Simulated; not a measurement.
# Ir4Sr2, a composed functional: a self-consistent calculation at fixed positions

Program: an electronic-structure code (development build), plane waves with its own PAW datasets. The cell matches entry 1523825 of the Crystallography Open Database, at 0.953 times its volume per atom.

## Input

Lengths are in Å, energies in eV and positions fractional. Keys for the starting density, mixing and convergence are left out.

```yaml
crystal:
  lattice:
    - [0.0, 3.861401, 3.861401]
    - [3.861401, 0.0, 3.861401]
    - [3.861401, 3.861401, 0.0]
  atoms:
    - { symbol: Ir, position: [0.625, 0.625, 0.625], spin: 1.0 }
    - { symbol: Ir, position: [0.125, 0.625, 0.625], spin: -1.0 }
    - { symbol: Ir, position: [0.625, 0.625, 0.125], spin: 1.0 }
    - { symbol: Ir, position: [0.625, 0.125, 0.625], spin: -1.0 }
    - { symbol: Sr, position: [0.0, 0.0, 0.0] }
    - { symbol: Sr, position: [0.25, 0.25, 0.25] }
kpoints:
  mp_grid: { grid: [4, 4, 4], shift: [0, 0, 0] }
magnetization:
  spin_polarized: true
scf:
  occupations: { method: gaussian, width: 0.0566 }
hamiltonian:
  pseudopotentials: { kind: paw }
  xc:
    exchange: pbe
    correlation: pbe
    exx: { coeff: 0.226, omega: 0.131 }
basis:
  ecutwfc: 420
```

## Result

- Free energy: -54841.5089 eV per cell, -9140.2515 eV per atom (its zero depends on the PAW datasets)
- Energy extrapolated to zero smearing: -54841.5082 eV per cell
- Valence electrons: 88
- k-points at the start of the run: 18
- Spin: collinear
- Total spin moment of the cell: about 0.6 μB

Electrons near each atom are the smooth valence density's integral over a sphere (radii in Å: Ir 1.40, Sr 1.40). The spheres may overlap, only waves up to 11 Å⁻¹ are summed, and the values aren't ionic charges. The spin moments are the program's own, from other spheres that don't overlap.

| Atom | Electrons | Spin moment, μB |
|---|---|---|
| Ir 1 | 16.01 | 0.16 |
| Ir 2 | 16.00 | 0.19 |
| Ir 3 | 16.01 | 0.16 |
| Ir 4 | 16.00 | 0.19 |
| Sr 5 | 8.20 | -0.02 |
| Sr 6 | 8.20 | -0.02 |

Long-wave Fourier components of the smooth valence density, as its integral over the cell times exp(-iG·r), in electrons:

| h k l | d, Å | Re | Im |
|---|---|---|---|
| 0 0 1 | 4.459 | -11.9 | 11.9 |
| 0 1 0 | 4.459 | -12.0 | 12.0 |
| 1 0 0 | 4.459 | -12.0 | 12.0 |
| 1 1 1 | 4.459 | -11.9 | -11.9 |
| 0 1 -1 | 2.730 | 7.98 | 0.00 |
| 1 0 -1 | 2.730 | 7.98 | 0.00 |
| 1 1 2 | 2.730 | 7.98 | 0.00 |
| 1 2 1 | 2.730 | 7.98 | 0.00 |
| 1 -1 0 | 2.730 | 7.98 | 0.00 |
| 2 1 1 | 2.730 | 7.98 | 0.00 |
| 0 1 2 | 2.329 | 13.6 | 13.6 |
| 0 2 1 | 2.329 | 13.6 | 13.6 |
| 1 0 2 | 2.329 | 13.6 | 13.6 |
| 1 1 -1 | 2.329 | 13.6 | -13.6 |

This state isn't known to be the ground state.
